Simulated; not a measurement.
# DyH2Li2GeAu, r2SCAN: a self-consistent calculation at fixed positions

Program: an electronic-structure code (development build), plane waves with its own PAW datasets. The cell is a stack of two films. It was generated, and needn't be a real material.

## Input

Lengths are in Å, energies in eV and positions fractional. Keys for the starting density, mixing and convergence are left out.

```yaml
crystal:
  lattice:
    - [4.068284, 0.098898, -0.027085]
    - [2.119791, 3.436941, 0.108393]
    - [-0.048435, 0.251788, 7.355534]
  atoms:
    - { symbol: Dy, position: [0.812644, 0.533266, 0.310353] }
    - { symbol: H, position: [0.814934, 0.50427, 0.054207] }
    - { symbol: H, position: [0.490845, 0.168262, 0.235474] }
    - { symbol: Li, position: [0.081222, 0.863139, 0.71979] }
    - { symbol: Li, position: [0.390149, 0.266303, 0.877755] }
    - { symbol: Ge, position: [0.699603, 0.600287, 0.579173] }
    - { symbol: Au, position: [0.424578, 0.215831, 0.420781] }
kpoints:
  mp_grid: { grid: [5, 5, 3], shift: [0.0, 0.5, 0.0] }
magnetization:
  spin_polarized: true
scf:
  occupations: { method: fermi_dirac }
hamiltonian:
  pseudopotentials: { kind: paw }
  xc: r2scan
basis:
  ecutwfc: 500
```

## Result

- Free energy: -28518.3079 eV per cell, -4074.0440 eV per atom (its zero depends on the PAW datasets)
- Energy extrapolated to zero smearing: -28518.2486 eV per cell
- Valence electrons: 61
- k-points at the start of the run: 38
- Spin: collinear
- Total spin moment of the cell: about 4.8 μB

Electrons near each atom are the smooth valence density's integral over a sphere (radii in Å: Dy 1.40, H 0.66, Li 1.40, Ge 1.40, Au 1.40). The spheres may overlap, only waves up to 11 Å⁻¹ are summed, and the values aren't ionic charges. The spin moments are the program's own, from other spheres that don't overlap.

| Atom | Electrons | Spin moment, μB |
|---|---|---|
| Dy 1 | 19.21 | 4.40 |
| H 2 | 0.66 | 0.00 |
| H 3 | 0.94 | -0.01 |
| Li 4 | 2.87 | 0.01 |
| Li 5 | 2.43 | 0.01 |
| Ge 6 | 14.10 | -0.01 |
| Au 7 | 18.98 | 0.00 |

Long-wave Fourier components of the smooth valence density, as its integral over the cell times exp(-iG·r), in electrons:

| h k l | d, Å | Re | Im |
|---|---|---|---|
| 0 0 1 | 7.341 | -31.1 | -15.8 |
| 0 0 2 | 3.671 | 0.97 | 12.9 |
| 1 1 0 | 3.563 | -19.8 | -9.48 |
| 1 0 0 | 3.408 | -9.64 | 15.4 |
| 0 1 0 | 3.378 | -18.6 | -4.56 |
| 1 1 1 | 3.235 | 8.71 | 15.4 |
| 1 1 -1 | 3.176 | 13.2 | -6.27 |
| 0 1 1 | 3.155 | 1.76 | 10.4 |
| 1 0 -1 | 3.150 | 3.32 | -8.18 |
| 1 0 1 | 3.035 | 14.7 | -7.61 |
| 0 1 -1 | 2.990 | 14.7 | -5.17 |
| 1 1 2 | 2.587 | -10.3 | -4.04 |
| 0 1 2 | 2.578 | 16.4 | -4.88 |
| 1 0 -2 | 2.561 | -14.7 | 0.15 |

This state isn't known to be the ground state. An open f shell has many self-consistent states, and a run often ends in a higher one.
